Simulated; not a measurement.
# ReF6Na2, a composed functional: a self-consistent calculation at fixed positions

Program: an electronic-structure code (development build), plane waves with its own PAW datasets. The cell is a known structure type with other elements put in, then strained and with its atoms displaced. It was generated, and needn't be a real material.

## Input

Lengths are in Å, energies in eV and positions fractional. Keys for the starting density, mixing and convergence are left out.

```yaml
crystal:
  lattice:
    - [2.881508, 4.996137, 0.002237]
    - [-2.880869, 4.995768, 0.003388]
    - [-0.0009, 0.002538, 4.502741]
  atoms:
    - { symbol: Re, position: [0.01045, 0.007894, 0.010251] }
    - { symbol: F, position: [0.165643, 0.636379, 0.194245] }
    - { symbol: F, position: [0.131931, 0.186774, 0.180715] }
    - { symbol: F, position: [0.649207, 0.170991, 0.171216] }
    - { symbol: F, position: [0.811999, 0.371987, 0.839309] }
    - { symbol: F, position: [0.329165, 0.8545, 0.779474] }
    - { symbol: F, position: [0.862072, 0.823046, 0.780751] }
    - { symbol: Na, position: [0.348628, 0.345428, 0.706683] }
    - { symbol: Na, position: [0.675937, 0.625994, 0.338514] }
kpoints:
  mp_grid: { grid: [2, 2, 3], shift: [0, 0, 0] }
magnetization:
  spin_polarized: false
scf:
  occupations: { method: gaussian, width: 0.1236 }
hamiltonian:
  pseudopotentials: { kind: paw }
  xc:
    exchange: hjs_pbesol
    correlation: pbesol
    exx: { coeff: 0.245, omega: 0.171 }
basis:
  ecutwfc: 420
```

## Result

The hybrid ran on the mesh above. Its free energy and density were then corrected to a 4×4×4 mesh, by adding the change that a PBEsol run showed between the two meshes.

- Free energy: -18546.9792 eV per cell, -2060.7755 eV per atom (its zero depends on the PAW datasets)
- Valence electrons: 75
- k-points at the start of the run: 8
- Spin: not polarised

Electrons near each atom are the smooth valence density's integral over a sphere (radii in Å: Re 1.40, F 0.96, Na 1.40). The spheres may overlap, only waves up to 11 Å⁻¹ are summed, and the values aren't ionic charges.

| Atom | Electrons |
|---|---|
| Re 1 | 14.82 |
| F 2 | 6.73 |
| F 3 | 6.92 |
| F 4 | 6.77 |
| F 5 | 6.77 |
| F 6 | 6.79 |
| F 7 | 6.75 |
| Na 8 | 8.09 |
| Na 9 | 8.09 |

Long-wave Fourier components of the smooth valence density, as its integral over the cell times exp(-iG·r), in electrons:

| h k l | d, Å | Re | Im |
|---|---|---|---|
| 1 1 0 | 4.996 | 11.2 | -1.04 |
| 1 0 0 | 4.992 | 11.0 | 0.05 |
| 0 1 0 | 4.992 | 5.31 | -1.83 |
| 0 0 1 | 4.503 | 18.5 | 0.79 |
| 1 1 1 | 3.347 | 10.4 | -0.67 |
| 0 1 1 | 3.345 | 10.7 | -3.56 |
| 1 0 1 | 3.344 | 16.0 | -3.07 |
| 1 0 -1 | 3.343 | 11.6 | 1.38 |
| 1 1 -1 | 3.343 | 14.8 | 0.80 |
| 0 1 -1 | 3.342 | 13.7 | -6.57 |
| 2 1 0 | 2.884 | 10.3 | -1.71 |
| 1 2 0 | 2.883 | 9.81 | -0.76 |
| 1 -1 0 | 2.881 | 9.79 | -4.40 |
| 2 2 0 | 2.498 | -23.2 | -2.16 |

This state isn't known to be the ground state.
